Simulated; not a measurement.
# O4Cl4Cd2, PBE: a self-consistent calculation at fixed positions

Program: an electronic-structure code (development build), plane waves with its own PAW datasets. The cell is a known structure type with other elements put in, then strained and with its atoms displaced. It was generated, and needn't be a real material.

## Input

Lengths are in Å, energies in eV and positions fractional. Keys for the starting density, mixing and convergence are left out.

```yaml
crystal:
  lattice:
    - [7.4272, -0.060179, -0.021429]
    - [-0.032832, 4.115094, -0.087589]
    - [-1.202194, -0.116014, 5.609343]
  atoms:
    - { symbol: O, position: [0.853579, 0.241183, 0.52114] }
    - { symbol: O, position: [0.151572, 0.738047, 0.482493] }
    - { symbol: O, position: [0.417586, 0.271036, 0.57906] }
    - { symbol: O, position: [0.593995, 0.778733, 0.451585] }
    - { symbol: Cl, position: [0.832178, 0.748468, 0.049444] }
    - { symbol: Cl, position: [0.16865, 0.243554, 0.947437] }
    - { symbol: Cd, position: [0.918842, 0.727657, 0.653534] }
    - { symbol: Cd, position: [0.094723, 0.276542, 0.347892] }
    - { symbol: Cl, position: [0.588519, 0.230264, 0.313239] }
    - { symbol: Cl, position: [0.391687, 0.708535, 0.668742] }
kpoints:
  mp_grid: { grid: [3, 5, 3], shift: [0.0, 0.5, 0.5] }
magnetization:
  spin_polarized: false
scf:
  occupations: { method: gaussian, width: 0.0395 }
  lower_state_search: "off"
hamiltonian:
  pseudopotentials: { kind: paw }
  xc: pbe
basis:
  ecutwfc: 420
```

## Result

- Free energy: -23084.9664 eV per cell, -2308.4966 eV per atom (its zero depends on the PAW datasets)
- Energy extrapolated to zero smearing: -23084.9664 eV per cell
- Valence electrons: 92
- k-points at the start of the run: 23
- Spin: not polarised

Electrons near each atom are the smooth valence density's integral over a sphere (radii in Å: O 0.95, Cl 1.28, Cd 1.40). The spheres may overlap, only waves up to 11 Å⁻¹ are summed, and the values aren't ionic charges.

| Atom | Electrons |
|---|---|
| O 1 | 5.51 |
| O 2 | 5.60 |
| O 3 | 5.42 |
| O 4 | 5.36 |
| Cl 5 | 6.20 |
| Cl 6 | 6.20 |
| Cd 7 | 18.79 |
| Cd 8 | 18.82 |
| Cl 9 | 5.94 |
| Cl 10 | 6.14 |

Long-wave Fourier components of the smooth valence density, as its integral over the cell times exp(-iG·r), in electrons:

| h k l | d, Å | Re | Im |
|---|---|---|---|
| 1 0 0 | 7.256 | 24.6 | -1.62 |
| 0 0 1 | 5.602 | -34.7 | 0.97 |
| 1 0 -1 | 4.976 | -0.64 | 0.34 |
| 0 1 0 | 4.112 | -5.13 | -0.18 |
| 1 0 1 | 4.038 | -10.9 | 1.25 |
| 2 0 0 | 3.628 | 12.9 | -1.02 |
| 1 -1 0 | 3.616 | 12.0 | 1.19 |
| 1 1 0 | 3.540 | -19.1 | 3.59 |
| 2 0 -1 | 3.393 | 16.1 | -0.67 |
| 0 1 -1 | 3.386 | 25.5 | 0.84 |
| 0 1 1 | 3.248 | -19.4 | -1.79 |
| 1 1 -1 | 3.204 | 13.2 | -3.99 |
| 1 -1 -1 | 3.136 | -12.1 | -2.92 |
| 1 -1 1 | 2.949 | 20.6 | -0.93 |

This state isn't known to be the ground state.
